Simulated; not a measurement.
# F2Cs2O2Au, PBE: a self-consistent calculation at fixed positions

Program: an electronic-structure code (development build), plane waves with its own PAW datasets. The cell is a known structure type with other elements put in, then strained and with its atoms displaced. It was generated, and needn't be a real material.

## Input

Lengths are in Å, energies in eV and positions fractional. Keys for the starting density, mixing and convergence are left out.

```yaml
crystal:
  lattice:
    - [0.013688, 4.409979, 0.10386]
    - [4.314034, 0.013688, -0.008291]
    - [2.177925, 2.035641, -7.382427]
  atoms:
    - { symbol: F, position: [0.731798, 0.346238, 0.477618] }
    - { symbol: F, position: [0.280753, 0.761251, 0.482671] }
    - { symbol: Cs, position: [0.346446, 0.316507, 0.277355] }
    - { symbol: Cs, position: [0.655653, 0.657541, 0.719686] }
    - { symbol: O, position: [0.523584, 0.999616, 0.999253] }
    - { symbol: O, position: [0.022727, 0.511684, 0.978629] }
    - { symbol: Au, position: [0.997822, 0.98949, 0.96947] }
kpoints:
  mp_grid: { grid: [4, 4, 3], shift: [0.0, 0.0, 0.0] }
magnetization:
  spin_polarized: false
scf:
  occupations: { method: fermi_dirac }
  lower_state_search: "off"
hamiltonian:
  pseudopotentials: { kind: paw }
  xc: pbe
basis:
  ecutwfc: 420
```

## Result

- Free energy: -27238.3915 eV per cell, -3891.1988 eV per atom (its zero depends on the PAW datasets)
- Energy extrapolated to zero smearing: -27238.2513 eV per cell
- Valence electrons: 63
- k-points at the start of the run: 26
- Spin: not polarised

Electrons near each atom are the smooth valence density's integral over a sphere (radii in Å: F 0.96, Cs 1.40, O 0.95, Au 1.40). The spheres may overlap, only waves up to 11 Å⁻¹ are summed, and the values aren't ionic charges.

| Atom | Electrons |
|---|---|
| F 1 | 6.61 |
| F 2 | 6.62 |
| Cs 3 | 6.72 |
| Cs 4 | 6.73 |
| O 5 | 5.44 |
| O 6 | 5.46 |
| Au 7 | 17.70 |

Long-wave Fourier components of the smooth valence density, as its integral over the cell times exp(-iG·r), in electrons:

| h k l | d, Å | Re | Im |
|---|---|---|---|
| 0 0 1 | 7.424 | 12.2 | 2.34 |
| 1 0 0 | 4.280 | 6.82 | 0.36 |
| 1 0 1 | 4.171 | 9.12 | 3.79 |
| 0 1 1 | 4.147 | 9.25 | 2.04 |
| 0 1 0 | 4.138 | 6.41 | 2.08 |
| 0 0 2 | 3.712 | 25.9 | 9.25 |
| 1 0 -1 | 3.371 | 20.7 | -3.21 |
| 0 1 2 | 3.259 | 13.8 | 5.27 |
| 0 1 -1 | 3.245 | 21.8 | -1.61 |
| 1 0 2 | 3.216 | 14.8 | 5.61 |
| 1 1 1 | 3.092 | -2.23 | 7.51 |
| 1 -1 0 | 3.073 | -0.61 | -3.16 |
| 1 1 0 | 2.886 | 10.2 | -1.67 |
| 1 -1 -1 | 2.876 | 11.8 | 0.57 |

This state isn't known to be the ground state.
